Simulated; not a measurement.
# Tl2Ni2Gd8, a composed functional: a self-consistent calculation at fixed positions

Program: an electronic-structure code (development build), plane waves with its own PAW datasets. The cell is disordered. It was generated, and needn't be a real material.

## Input

Lengths are in Å, energies in eV and positions fractional. Keys for the starting density, mixing and convergence are left out.

```yaml
crystal:
  lattice:
    - [8.957228, 0.79602, 1.185301]
    - [-0.067932, 6.420276, -0.273536]
    - [1.2585, 0.108806, 6.399244]
  atoms:
    - { symbol: Tl, position: [0.618391, 0.071665, 0.384113] }
    - { symbol: Tl, position: [0.066106, 0.380622, 0.473583] }
    - { symbol: Ni, position: [0.365283, 0.248704, 0.323029] }
    - { symbol: Ni, position: [0.618786, 0.911336, 0.00759] }
    - { symbol: Gd, position: [0.884488, 0.702084, 0.104733] }
    - { symbol: Gd, position: [0.464099, 0.254913, 0.846676] }
    - { symbol: Gd, position: [0.985994, 0.853961, 0.532367] }
    - { symbol: Gd, position: [0.110307, 0.097026, 0.070692] }
    - { symbol: Gd, position: [0.343149, 0.683201, 0.201338] }
    - { symbol: Gd, position: [0.640364, 0.666182, 0.61065] }
    - { symbol: Gd, position: [0.8208, 0.256328, 0.885502] }
    - { symbol: Gd, position: [0.252939, 0.661132, 0.742172] }
kpoints:
  mp_grid: { grid: [2, 3, 3], shift: [0.5, 0.5, 0.0] }
magnetization:
  spin_polarized: false
scf:
  occupations: { method: gaussian, width: 0.0188 }
hamiltonian:
  pseudopotentials: { kind: paw }
  xc: { exchange: r2scan, correlation: pbe }
basis:
  ecutwfc: 500
```

## Result

- Free energy: -109296.2307 eV per cell, -9108.0192 eV per atom (its zero depends on the PAW datasets)
- Energy extrapolated to zero smearing: -109296.2298 eV per cell
- Valence electrons: 206
- k-points at the start of the run: 9
- Spin: not polarised

Electrons near each atom are the smooth valence density's integral over a sphere (radii in Å: Tl 1.40, Ni 1.38, Gd 1.40). The spheres may overlap, only waves up to 11 Å⁻¹ are summed, and the values aren't ionic charges.

| Atom | Electrons |
|---|---|
| Tl 1 | 11.42 |
| Tl 2 | 11.45 |
| Ni 3 | 17.34 |
| Ni 4 | 17.45 |
| Gd 5 | 15.88 |
| Gd 6 | 15.91 |
| Gd 7 | 15.94 |
| Gd 8 | 15.90 |
| Gd 9 | 15.86 |
| Gd 10 | 15.88 |
| Gd 11 | 15.89 |
| Gd 12 | 15.92 |

Long-wave Fourier components of the smooth valence density, as its integral over the cell times exp(-iG·r), in electrons:

| h k l | d, Å | Re | Im |
|---|---|---|---|
| 1 0 0 | 8.562 | -9.45 | -2.45 |
| 0 1 0 | 6.401 | 10.5 | 7.75 |
| 0 0 1 | 6.171 | 13.7 | -4.53 |
| 1 0 1 | 6.011 | -20.7 | 8.77 |
| 1 1 0 | 5.349 | -10.9 | 25.1 |
| 1 -1 0 | 4.930 | 8.84 | 6.29 |
| 0 1 -1 | 4.565 | 18.3 | 6.85 |
| 1 1 1 | 4.399 | 6.41 | 12.7 |
| 1 0 -1 | 4.380 | 9.50 | 10.1 |
| 1 -1 1 | 4.365 | -12.5 | -6.13 |
| 0 1 1 | 4.329 | 13.4 | -18.7 |
| 2 0 0 | 4.281 | 6.27 | 1.91 |
| 2 0 1 | 4.212 | 3.35 | 7.53 |
| 1 1 -1 | 3.759 | -1.41 | -32.1 |

This state isn't known to be the ground state.
